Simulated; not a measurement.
# PdN2Be2, r2SCAN with spin-orbit coupling: a self-consistent calculation at fixed positions

Program: an electronic-structure code (development build), plane waves with its own PAW datasets. The cell is a known structure type with other elements put in, at an estimated volume. It was generated, and needn't be a real material.

## Input

Lengths are in Å, energies in eV and positions fractional. Keys for the starting density, mixing and convergence are left out.

```yaml
crystal:
  lattice:
    - [1.479494, 2.562554, 0.0]
    - [-1.479494, 2.562554, 0.0]
    - [0.0, 0.0, 5.094349]
  atoms:
    - { symbol: Pd, position: [0.0, 0.0, 0.0], spin: 1, spin_axis: [0.0, 0.0, 1.0] }
    - { symbol: "N", position: [0.33333, 0.33334, 0.2759] }
    - { symbol: "N", position: [0.66667, 0.66666, 0.7241] }
    - { symbol: Be, position: [0.33333, 0.33334, 0.622] }
    - { symbol: Be, position: [0.66667, 0.66666, 0.378] }
kpoints:
  mp_grid: { grid: [7, 7, 4], shift: [0.0, 0.0, 0.0] }
magnetization:
  noncollinear: true
  spin_orbit: true
scf:
  occupations: { method: fermi_dirac, width: 0.0976 }
hamiltonian:
  pseudopotentials: { kind: paw_fr }
  xc: r2scan
basis:
  ecutwfc: 500
```

## Result

- Free energy: -7935.2803 eV per cell, -1587.0561 eV per atom (its zero depends on the PAW datasets)
- Energy extrapolated to zero smearing: -7935.2469 eV per cell
- Valence electrons: 32
- k-points at the start of the run: 28
- Spin: spinor wavefunctions
- Total spin moment of the cell: about (0.0, 0.0, 0.0) μB

Electrons near each atom are the smooth valence density's integral over a sphere (radii in Å: Pd 1.40, N 1.02, Be 1.31). The spheres may overlap, only waves up to 11 Å⁻¹ are summed, and the values aren't ionic charges. The spin moments are the program's own, under a smooth weight round each atom that overlaps its neighbours', so an atom can show some of a neighbour's spin and they needn't add up to the total.

| Atom | Electrons | Spin moment (x, y, z), μB |
|---|---|---|
| Pd 1 | 17.65 | 0.00, 0.00, 0.01 |
| N 2 | 5.13 | 0.00, 0.00, 0.00 |
| N 3 | 5.13 | 0.00, 0.00, 0.00 |
| Be 4 | 3.57 | 0.00, 0.00, 0.00 |
| Be 5 | 3.57 | 0.00, 0.00, 0.00 |

Long-wave Fourier components of the smooth valence density, as its integral over the cell times exp(-iG·r), in electrons:

| h k l | d, Å | Re | Im |
|---|---|---|---|
| 0 0 1 | 5.094 | 11.9 | 0.00 |
| 1 1 0 | 2.563 | 6.76 | 0.00 |
| 0 1 0 | 2.563 | 6.76 | 0.00 |
| 1 0 0 | 2.563 | 6.76 | 0.00 |
| 0 0 2 | 2.547 | 4.50 | 0.00 |
| 1 1 1 | 2.289 | 13.8 | 0.00 |
| 1 1 -1 | 2.289 | 5.40 | 0.00 |
| 0 1 1 | 2.289 | 5.40 | 0.00 |
| 0 1 -1 | 2.289 | 13.8 | 0.00 |
| 1 0 1 | 2.289 | 5.40 | 0.00 |
| 1 0 -1 | 2.289 | 13.8 | 0.00 |
| 1 1 2 | 1.806 | 6.87 | 0.00 |
| 1 1 -2 | 1.806 | 8.91 | 0.00 |
| 0 1 2 | 1.806 | 8.91 | 0.00 |

This state isn't known to be the ground state.
